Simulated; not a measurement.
# Ge2, PBE: a self-consistent calculation at fixed positions

Program: an electronic-structure code (development build), plane waves with its own PAW datasets. The cell is a known structure type with other elements put in, then strained and with its atoms displaced. It was generated, and needn't be a real material.

## Input

Lengths are in Å, energies in eV and positions fractional. Keys for the starting density, mixing and convergence are left out.

```yaml
crystal:
  lattice:
    - [1.825559, 3.494742, -0.002694]
    - [-1.772186, 3.463926, 0.048959]
    - [-0.134784, 0.069701, 9.650486]
  atoms:
    - { symbol: Ge, position: [0.350456, 0.271825, 0.237479] }
    - { symbol: Ge, position: [0.607331, 0.660744, 0.77234] }
kpoints:
  mp_grid: { grid: [6, 6, 2], shift: [0.0, 0.5, 0.0] }
magnetization:
  spin_polarized: false
scf:
  occupations: { method: fermi_dirac }
  lower_state_search: "off"
hamiltonian:
  pseudopotentials: { kind: paw }
  xc: pbe
basis:
  ecutwfc: 420
```

## Result

- Free energy: -8585.7364 eV per cell, -4292.8682 eV per atom (its zero depends on the PAW datasets)
- Energy extrapolated to zero smearing: -8585.6921 eV per cell
- Valence electrons: 28
- k-points at the start of the run: 36
- Spin: not polarised

Electrons near each atom are the smooth valence density's integral over a sphere (radii in Å: Ge 1.40). The spheres may overlap, only waves up to 11 Å⁻¹ are summed, and the values aren't ionic charges.

| Atom | Electrons |
|---|---|
| Ge 1 | 12.23 |
| Ge 2 | 12.23 |

Long-wave Fourier components of the smooth valence density, as its integral over the cell times exp(-iG·r), in electrons:

| h k l | d, Å | Re | Im |
|---|---|---|---|
| 0 0 1 | 9.647 | 2.92 | -0.09 |
| 0 0 2 | 4.823 | -22.8 | 1.41 |
| 1 1 0 | 3.479 | -8.50 | -3.05 |
| 1 1 1 | 3.287 | 16.0 | 5.17 |
| 1 1 -1 | 3.258 | -17.3 | -6.83 |
| 1 0 0 | 3.216 | -13.4 | -1.79 |
| 0 0 3 | 3.216 | -6.39 | 0.59 |
| 0 1 0 | 3.173 | -6.51 | -1.40 |
| 1 0 -1 | 3.069 | 12.2 | 2.00 |
| 0 1 1 | 3.043 | -18.2 | -3.34 |
| 1 0 1 | 3.034 | -15.0 | -1.54 |
| 0 1 -1 | 2.987 | 16.5 | 4.08 |
| 1 1 2 | 2.841 | 11.1 | 3.23 |
| 1 1 -2 | 2.803 | 4.00 | 1.72 |

This state isn't known to be the ground state.
